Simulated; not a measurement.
# Cl12Hf2Fe2, PBE: a self-consistent calculation at fixed positions

Program: an electronic-structure code (development build), plane waves with its own PAW datasets. The cell is strained, with displaced atoms. It was generated, and needn't be a real material.

## Input

Lengths are in Å, energies in eV and positions fractional. Keys for the starting density, mixing and convergence are left out.

```yaml
crystal:
  lattice:
    - [3.114873, 5.416534, -0.003534]
    - [-3.127164, 5.423631, -6.0e-06]
    - [-0.006624, -0.003837, 11.711347]
  atoms:
    - { symbol: Cl, position: [0.342113, 0.971981, 0.63848] }
    - { symbol: Cl, position: [0.680074, 0.317163, 0.624399] }
    - { symbol: Cl, position: [0.960235, 0.709712, 0.628822] }
    - { symbol: Cl, position: [0.684404, 0.969234, 0.889848] }
    - { symbol: Cl, position: [0.970398, 0.352772, 0.86965] }
    - { symbol: Cl, position: [0.331815, 0.681613, 0.872195] }
    - { symbol: Cl, position: [0.684423, 0.020345, 0.377116] }
    - { symbol: Cl, position: [0.341698, 0.643736, 0.361776] }
    - { symbol: Cl, position: [0.067777, 0.280308, 0.371286] }
    - { symbol: Cl, position: [0.320368, 0.020774, 0.131418] }
    - { symbol: Cl, position: [0.00785, 0.683076, 0.143832] }
    - { symbol: Cl, position: [0.675912, 0.290011, 0.126982] }
    - { symbol: Hf, position: [0.644812, 0.689699, 0.752559] }
    - { symbol: Hf, position: [0.35044, 0.348538, 0.242065] }
    - { symbol: Fe, position: [0.024499, 0.985144, 0.755788] }
    - { symbol: Fe, position: [0.999628, 0.97563, 0.257724] }
kpoints:
  mp_grid: { grid: [4, 4, 2], shift: [0.0, 0.0, 0.0] }
magnetization:
  spin_polarized: false
scf:
  occupations: { method: fermi_dirac }
  lower_state_search: "off"
hamiltonian:
  pseudopotentials: { kind: paw }
  xc: pbe
basis:
  ecutwfc: 420
```

## Result

- Free energy: -53376.5546 eV per cell, -3336.0347 eV per atom (its zero depends on the PAW datasets)
- Energy extrapolated to zero smearing: -53376.4828 eV per cell
- Valence electrons: 168
- k-points at the start of the run: 20
- Spin: not polarised

Electrons near each atom are the smooth valence density's integral over a sphere (radii in Å: Cl 1.28, Hf 1.40, Fe 1.40). The spheres may overlap, only waves up to 11 Å⁻¹ are summed, and the values aren't ionic charges.

| Atom | Electrons |
|---|---|
| Cl 1 | 6.33 |
| Cl 2 | 6.16 |
| Cl 3 | 6.22 |
| Cl 4 | 6.20 |
| Cl 5 | 6.23 |
| Cl 6 | 6.27 |
| Cl 7 | 6.23 |
| Cl 8 | 6.30 |
| Cl 9 | 6.22 |
| Cl 10 | 6.22 |
| Cl 11 | 6.31 |
| Cl 12 | 6.29 |
| Hf 13 | 24.00 |
| Hf 14 | 24.09 |
| Fe 15 | 15.29 |
| Fe 16 | 15.48 |

Long-wave Fourier components of the smooth valence density, as its integral over the cell times exp(-iG·r), in electrons:

| h k l | d, Å | Re | Im |
|---|---|---|---|
| 0 0 1 | 11.711 | 1.74 | -0.89 |
| 0 0 2 | 5.856 | -77.8 | 1.04 |
| 1 1 0 | 5.420 | 11.4 | 5.25 |
| 0 1 0 | 5.415 | 11.4 | 6.05 |
| 1 0 0 | 5.404 | 2.24 | -1.63 |
| 1 1 -1 | 4.920 | -47.1 | 4.37 |
| 1 1 1 | 4.918 | 44.2 | -4.31 |
| 0 1 1 | 4.916 | -41.5 | 4.13 |
| 0 1 -1 | 4.913 | 39.3 | -3.46 |
| 1 0 -1 | 4.909 | 34.9 | 0.59 |
| 1 0 1 | 4.904 | -36.7 | -1.00 |
| 1 1 -2 | 3.979 | -12.6 | -3.81 |
| 0 1 2 | 3.977 | -7.60 | -6.25 |
| 1 1 2 | 3.976 | -6.07 | 0.01 |

This state isn't known to be the ground state.
